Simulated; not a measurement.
# H2Ru4O12Co2, PBE +U: a self-consistent calculation at fixed positions

Program: an electronic-structure code (development build), plane waves with its own PAW datasets. The cell is a known structure type with other elements put in, at an estimated volume. It was generated, and needn't be a real material.

## Input

Lengths are in Å, energies in eV and positions fractional. Keys for the starting density, mixing and convergence are left out.

```yaml
crystal:
  lattice:
    - [0.0, 3.42696614, 3.42696614]
    - [6.85393228, 0.0, 6.85393228]
    - [3.42696614, 3.42696614, 0.0]
  atoms:
    - { symbol: H, position: [0.0, 0.0, 0.0] }
    - { symbol: H, position: [0.0, 0.5, 0.0] }
    - { symbol: Ru, position: [0.25, 0.125, 0.25], spin: 2.0 }
    - { symbol: Ru, position: [0.25, 0.625, 0.25], spin: 2.0 }
    - { symbol: Ru, position: [0.75, 0.375, 0.75], spin: 2.0 }
    - { symbol: Ru, position: [0.75, 0.875, 0.75], spin: 2.0 }
    - { symbol: O, position: [0.75, 0.125, 0.25] }
    - { symbol: O, position: [0.75, 0.625, 0.25] }
    - { symbol: O, position: [0.25, 0.375, 0.25] }
    - { symbol: O, position: [0.25, 0.875, 0.25] }
    - { symbol: O, position: [0.25, 0.375, 0.75] }
    - { symbol: O, position: [0.25, 0.875, 0.75] }
    - { symbol: O, position: [0.75, 0.125, 0.75] }
    - { symbol: O, position: [0.75, 0.625, 0.75] }
    - { symbol: O, position: [0.25, 0.125, 0.75] }
    - { symbol: O, position: [0.25, 0.625, 0.75] }
    - { symbol: O, position: [0.75, 0.375, 0.25] }
    - { symbol: O, position: [0.75, 0.875, 0.25] }
    - { symbol: Co, position: [0.5, 0.25, 0.5], spin: 3.0 }
    - { symbol: Co, position: [0.5, 0.75, 0.5], spin: 3.0 }
kpoints:
  mp_grid: { grid: [5, 3, 5], shift: [0.0, 0.5, 0.0] }
magnetization:
  spin_polarized: true
scf:
  occupations: { method: fermi_dirac }
  lower_state_search: full
hamiltonian:
  pseudopotentials: { kind: paw }
  xc: pbe
  hubbard:
    projectors: all-electron-ortho-atomic
    sites: [{ species: Co, l: d, u_eff: 3.17 }]
basis:
  ecutwfc: 420
```

## Result

- Free energy: -40566.8166 eV per cell, -2028.3408 eV per atom (its zero depends on the PAW datasets)
- Energy extrapolated to zero smearing: -40566.6050 eV per cell
- Valence electrons: 172
- k-points at the start of the run: 38 (the crystal's symmetry wasn't imposed)
- Spin: collinear
- Total spin moment of the cell: about 0.0 μB

Electrons near each atom are the smooth valence density's integral over a sphere (radii in Å: H 0.66, Ru 1.40, O 0.95, Co 1.39). The spheres may overlap, only waves up to 11 Å⁻¹ are summed, and the values aren't ionic charges. The spin moments are the program's own, from other spheres that don't overlap.

| Atom | Electrons | Spin moment, μB |
|---|---|---|
| H 1 | 0.37 | 0.00 |
| H 2 | 0.37 | 0.00 |
| Ru 3 | 14.51 | -1.87 |
| Ru 4 | 14.51 | 1.87 |
| Ru 5 | 14.51 | 1.87 |
| Ru 6 | 14.51 | -1.87 |
| O 7 | 5.67 | -0.02 |
| O 8 | 5.67 | 0.02 |
| O 9 | 5.67 | 0.02 |
| O 10 | 5.67 | -0.02 |
| O 11 | 5.67 | 0.02 |
| O 12 | 5.67 | -0.02 |
| O 13 | 5.67 | -0.02 |
| O 14 | 5.67 | 0.02 |
| O 15 | 5.67 | -0.02 |
| O 16 | 5.67 | 0.02 |
| O 17 | 5.67 | 0.02 |
| O 18 | 5.67 | -0.02 |
| Co 19 | 20.93 | 0.00 |
| Co 20 | 20.93 | 0.00 |

Long-wave Fourier components of the smooth valence density, as its integral over the cell times exp(-iG·r), in electrons:

| h k l | d, Å | Re | Im |
|---|---|---|---|
| 0 0 1 | 3.957 | -26.6 | 0.00 |
| 0 2 0 | 3.957 | -26.6 | 0.00 |
| 1 0 0 | 3.957 | -26.6 | 0.00 |
| 1 2 1 | 3.957 | -26.6 | 0.00 |
| 0 2 1 | 3.427 | 4.34 | 0.00 |
| 1 0 1 | 3.427 | 4.34 | 0.00 |
| 1 2 0 | 3.427 | 4.34 | 0.00 |
| 0 2 -1 | 2.423 | 38.3 | 0.00 |
| 1 0 -1 | 2.423 | 38.4 | 0.00 |
| 1 2 2 | 2.423 | 38.4 | 0.00 |
| 1 -2 0 | 2.423 | 38.3 | 0.00 |
| 1 4 1 | 2.423 | 38.3 | 0.00 |
| 2 2 1 | 2.423 | 38.4 | 0.00 |
| 0 2 2 | 2.067 | -19.2 | 0.00 |

This state isn't known to be the ground state.
